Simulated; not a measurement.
# WRb2F6, r2SCAN: a self-consistent calculation at fixed positions

Program: an electronic-structure code (development build), plane waves with its own PAW datasets. The cell is a known structure type with other elements put in, then strained and with its atoms displaced. It was generated, and needn't be a real material.

## Input

Lengths are in Å, energies in eV and positions fractional. Keys for the starting density, mixing and convergence are left out.

```yaml
crystal:
  lattice:
    - [-0.013913, 4.223101, 4.227774]
    - [4.226794, -0.002854, 4.216715]
    - [4.228238, 4.213485, -0.004297]
  atoms:
    - { symbol: W, position: [0.989433, 0.007044, 0.986015] }
    - { symbol: Rb, position: [0.251716, 0.245289, 0.223961] }
    - { symbol: Rb, position: [0.755763, 0.757287, 0.742544] }
    - { symbol: F, position: [0.245698, 0.756958, 0.759167] }
    - { symbol: F, position: [0.769269, 0.199279, 0.784648] }
    - { symbol: F, position: [0.78047, 0.217663, 0.228743] }
    - { symbol: F, position: [0.227858, 0.751834, 0.233196] }
    - { symbol: F, position: [0.737143, 0.745905, 0.252235] }
    - { symbol: F, position: [0.24252, 0.230515, 0.759362] }
kpoints:
  mp_grid: { grid: [4, 4, 4], shift: [0.0, 0.0, 0.5] }
magnetization:
  spin_polarized: false
scf:
  occupations: { method: gaussian, width: 0.1121 }
  lower_state_search: "off"
hamiltonian:
  pseudopotentials: { kind: paw }
  xc: r2scan
basis:
  ecutwfc: 500
```

## Result

- Free energy: -21818.4764 eV per cell, -2424.2752 eV per atom (its zero depends on the PAW datasets)
- Energy extrapolated to zero smearing: -21818.4292 eV per cell
- Valence electrons: 74
- k-points at the start of the run: 32
- Spin: not polarised

Electrons near each atom are the smooth valence density's integral over a sphere (radii in Å: W 1.40, Rb 1.40, F 0.96). The spheres may overlap, only waves up to 11 Å⁻¹ are summed, and the values aren't ionic charges.

| Atom | Electrons |
|---|---|
| W 1 | 13.06 |
| Rb 2 | 7.47 |
| Rb 3 | 7.47 |
| F 4 | 6.74 |
| F 5 | 6.84 |
| F 6 | 6.77 |
| F 7 | 6.73 |
| F 8 | 6.70 |
| F 9 | 6.74 |

Long-wave Fourier components of the smooth valence density, as its integral over the cell times exp(-iG·r), in electrons:

| h k l | d, Å | Re | Im |
|---|---|---|---|
| 1 0 0 | 4.893 | 13.3 | 0.47 |
| 0 0 1 | 4.878 | 14.6 | 0.78 |
| 0 1 0 | 4.876 | 15.0 | 0.22 |
| 1 1 1 | 4.872 | 12.0 | 1.24 |
| 0 1 1 | 4.234 | 10.9 | -0.45 |
| 1 1 0 | 4.224 | 10.2 | 0.84 |
| 1 0 1 | 4.220 | 11.2 | 0.88 |
| 1 0 -1 | 2.996 | 4.73 | -0.33 |
| 1 -1 0 | 2.993 | 5.57 | 3.81 |
| 2 1 1 | 2.988 | 4.97 | -1.87 |
| 1 2 1 | 2.985 | 4.45 | 0.67 |
| 1 1 2 | 2.985 | 4.94 | 2.29 |
| 0 1 -1 | 2.983 | 5.27 | -4.80 |
| 1 -1 -1 | 2.557 | 4.23 | 0.60 |

This state isn't known to be the ground state.
